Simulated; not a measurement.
# CoS4Mo2, PBEsol: a self-consistent calculation at fixed positions

Program: an electronic-structure code (development build), plane waves with its own PAW datasets. The cell matches entry 2106827 of the Crystallography Open Database, at 1.040 times its volume per atom.

## Input

Lengths are in Å, energies in eV and positions fractional. Keys for the starting density, mixing and convergence are left out.

```yaml
crystal:
  lattice:
    - [6.63154427, 1.660039, 0.0]
    - [6.63154427, -1.660039, 0.0]
    - [2.88829563, 0.0, -5.22997897]
  atoms:
    - { symbol: Co, position: [0.0, 0.0, 0.0] }
    - { symbol: S, position: [0.3622, 0.3622, 0.2984] }
    - { symbol: S, position: [0.6378, 0.6378, 0.7016] }
    - { symbol: S, position: [0.1045, 0.1045, 0.2321] }
    - { symbol: S, position: [0.8955, 0.8955, 0.7679] }
    - { symbol: Mo, position: [0.2569, 0.2569, 0.7957] }
    - { symbol: Mo, position: [0.7431, 0.7431, 0.2043] }
kpoints:
  mp_grid: { grid: [6, 6, 4], shift: [0.0, 0.0, 0.0] }
magnetization:
  spin_polarized: false
scf:
  occupations: { method: fermi_dirac }
  lower_state_search: "off"
hamiltonian:
  pseudopotentials: { kind: paw }
  xc: pbesol
basis:
  ecutwfc: 420
```

## Result

- Free energy: -18432.0501 eV per cell, -2633.1500 eV per atom (its zero depends on the PAW datasets)
- Energy extrapolated to zero smearing: -18431.9696 eV per cell
- Valence electrons: 69
- k-points at the start of the run: 47
- Spin: not polarised

Electrons near each atom are the smooth valence density's integral over a sphere (radii in Å: Co 1.39, S 1.32, Mo 1.40). The spheres may overlap, only waves up to 11 Å⁻¹ are summed, and the values aren't ionic charges.

| Atom | Electrons |
|---|---|
| Co 1 | 16.62 |
| S 2 | 5.40 |
| S 3 | 5.40 |
| S 4 | 5.51 |
| S 5 | 5.51 |
| Mo 6 | 12.78 |
| Mo 7 | 12.78 |

Long-wave Fourier components of the smooth valence density, as its integral over the cell times exp(-iG·r), in electrons:

| h k l | d, Å | Re | Im |
|---|---|---|---|
| 1 1 0 | 5.805 | -6.85 | 0.00 |
| 1 1 1 | 5.393 | 7.45 | 0.00 |
| 0 0 1 | 5.230 | 19.9 | 0.00 |
| 2 2 1 | 3.305 | 17.1 | 0.00 |
| 1 1 -1 | 3.193 | 10.2 | 0.00 |
| 0 1 0 | 3.192 | 13.0 | 0.00 |
| 1 0 0 | 3.192 | 13.0 | 0.00 |
| 1 1 2 | 2.985 | 19.9 | 0.00 |
| 2 2 0 | 2.903 | 18.1 | 0.00 |
| 0 1 1 | 2.902 | 21.3 | 0.00 |
| 1 0 1 | 2.902 | 21.3 | 0.00 |
| 2 2 2 | 2.696 | 9.11 | 0.00 |
| 0 0 2 | 2.615 | -6.22 | 0.00 |
| 1 2 1 | 2.615 | -6.98 | 0.00 |

This state isn't known to be the ground state.
